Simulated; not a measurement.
# BaRuAs3, a composed functional: a self-consistent calculation at fixed positions

Program: an electronic-structure code (development build), plane waves with its own PAW datasets. The cell is a known structure type with other elements put in, at an estimated volume. It was generated, and needn't be a real material.

## Input

Lengths are in Å, energies in eV and positions fractional. Keys for the starting density, mixing and convergence are left out.

```yaml
crystal:
  lattice:
    - [4.785507, 0.0, 0.0]
    - [0.0, 4.785507, 0.0]
    - [0.0, 0.0, 4.785507]
  atoms:
    - { symbol: Ba, position: [0.5, 0.5, 0.5] }
    - { symbol: Ru, position: [0.0, 0.0, 0.0] }
    - { symbol: As, position: [0.0, 0.5, 0.0] }
    - { symbol: As, position: [0.5, 0.0, 0.0] }
    - { symbol: As, position: [0.0, 0.0, 0.5] }
kpoints:
  mp_grid: { grid: [2, 2, 2], shift: [0, 0, 0] }
magnetization:
  spin_polarized: false
scf:
  occupations: { method: cold, width: 0.1083 }
hamiltonian:
  pseudopotentials: { kind: paw }
  xc: { exchange: pbe, correlation: pbe, exx: { coeff: 0.136 } }
basis:
  ecutwfc: 420
```

## Result

The hybrid ran on the mesh above. Its free energy and density were then corrected to a 4×4×4 mesh, by adding the change that a PBE run showed between the two meshes.

- Free energy: -26401.1376 eV per cell, -5280.2275 eV per atom (its zero depends on the PAW datasets)
- Valence electrons: 71
- k-points at the start of the run: 4
- Spin: not polarised

Electrons near each atom are the smooth valence density's integral over a sphere (radii in Å: Ba 1.40, Ru 1.40, As 1.40). The spheres may overlap, only waves up to 11 Å⁻¹ are summed, and the values aren't ionic charges.

| Atom | Electrons |
|---|---|
| Ba 1 | 7.38 |
| Ru 2 | 15.63 |
| As 3 | 14.14 |
| As 4 | 14.14 |
| As 5 | 14.14 |

Long-wave Fourier components of the smooth valence density, as its integral over the cell times exp(-iG·r), in electrons:

| h k l | d, Å | Re | Im |
|---|---|---|---|
| 0 0 1 | 4.785 | 19.3 | 0.00 |
| 0 1 0 | 4.785 | 19.3 | 0.00 |
| 1 0 0 | 4.785 | 19.3 | 0.00 |
| 0 1 1 | 3.384 | 4.00 | 0.00 |
| 0 1 -1 | 3.384 | 4.00 | 0.00 |
| 1 0 1 | 3.384 | 4.00 | 0.00 |
| 1 0 -1 | 3.384 | 4.00 | 0.00 |
| 1 1 0 | 3.384 | 4.00 | 0.00 |
| 1 -1 0 | 3.384 | 4.00 | 0.00 |
| 1 1 1 | 2.763 | -22.2 | 0.00 |
| 1 1 -1 | 2.763 | -22.2 | 0.00 |
| 1 -1 1 | 2.763 | -22.2 | 0.00 |
| 1 -1 -1 | 2.763 | -22.2 | 0.00 |
| 0 0 2 | 2.393 | 34.8 | 0.00 |

This state isn't known to be the ground state.
